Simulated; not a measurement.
# Ca6As6, a composed functional: a self-consistent calculation at fixed positions

Program: an electronic-structure code (development build), plane waves with its own PAW datasets. The cell is a slab in vacuum. It was generated, and needn't be a real material.

## Input

Lengths are in Å, energies in eV and positions fractional. Keys for the starting density, mixing and convergence are left out.

```yaml
crystal:
  lattice:
    - [7.702495, 0.0, 0.0]
    - [-0.036102, 5.822699, 0.0]
    - [0.0, 0.0, 22.0007525]
  atoms:
    - { symbol: Ca, position: [0.906741, 0.514819, 0.38635042] }
    - { symbol: Ca, position: [0.938659, 0.490994, 0.61364958] }
    - { symbol: Ca, position: [0.397999, 0.51785, 0.50113792] }
    - { symbol: As, position: [0.774751, 0.283616, 0.51016089] }
    - { symbol: As, position: [0.751209, 0.689473, 0.50400197] }
    - { symbol: As, position: [0.234558, 0.220286, 0.59857705] }
    - { symbol: As, position: [0.242561, 0.780615, 0.61014925] }
    - { symbol: As, position: [0.221782, 0.211245, 0.4099596] }
    - { symbol: As, position: [0.232576, 0.80332, 0.4005547] }
    - { symbol: Ca, position: [0.582382, 0.005844, 0.60119919] }
    - { symbol: Ca, position: [0.62198, 0.019103, 0.40496387] }
    - { symbol: Ca, position: [0.053926, 0.974834, 0.50554377] }
kpoints:
  mp_grid: { grid: [3, 3, 1], shift: [0.5, 0.0, 0.0] }
magnetization:
  spin_polarized: false
scf:
  occupations: { method: fermi_dirac }
  lower_state_search: "off"
hamiltonian:
  pseudopotentials: { kind: paw }
  xc: { exchange: { b88: 0.54, slater: 0.46 }, correlation: lyp }
efield:
  axis: 3
  dipole_correction: true
basis:
  ecutwfc: 420
```

## Result

- Free energy: -39590.6203 eV per cell, -3299.2184 eV per atom (its zero depends on the PAW datasets)
- Energy extrapolated to zero smearing: -39590.5018 eV per cell
- Valence electrons: 150
- k-points at the start of the run: 5
- Spin: not polarised

Electrons near each atom are the smooth valence density's integral over a sphere (radii in Å: Ca 1.40, As 1.40). The spheres may overlap, only waves up to 11 Å⁻¹ are summed, and the values aren't ionic charges.

| Atom | Electrons |
|---|---|
| Ca 1 | 8.40 |
| Ca 2 | 8.50 |
| Ca 3 | 8.47 |
| As 4 | 14.22 |
| As 5 | 14.22 |
| As 6 | 14.05 |
| As 7 | 14.01 |
| As 8 | 14.05 |
| As 9 | 14.05 |
| Ca 10 | 8.43 |
| Ca 11 | 8.37 |
| Ca 12 | 8.62 |

Long-wave Fourier components of the smooth valence density, as the integral over the cell of the density times exp(-iG·r), in electrons:

| h k l | d, Å | Re | Im |
|---|---|---|---|
| 0 0 1 | 22.001 | -129 | 3.49 |
| 0 0 2 | 11.000 | 74.9 | -4.71 |
| 1 0 0 | 7.702 | 11.1 | -18.1 |
| 0 0 3 | 7.334 | -14.5 | 3.05 |
| 1 0 1 | 7.270 | -6.43 | 9.99 |
| 1 0 -1 | 7.270 | -11.1 | 12.1 |
| 1 0 2 | 6.309 | 1.19 | 8.53 |
| 1 0 -2 | 6.309 | 5.28 | 5.45 |
| 0 1 0 | 5.823 | 4.85 | 0.21 |
| 0 1 1 | 5.629 | -2.83 | -0.45 |
| 0 1 -1 | 5.629 | -3.96 | 1.60 |
| 0 0 4 | 5.500 | -27.4 | -0.04 |
| 1 0 3 | 5.311 | 0.60 | -29.2 |
| 1 0 -3 | 5.311 | 3.67 | -26.8 |

This state isn't known to be the ground state.
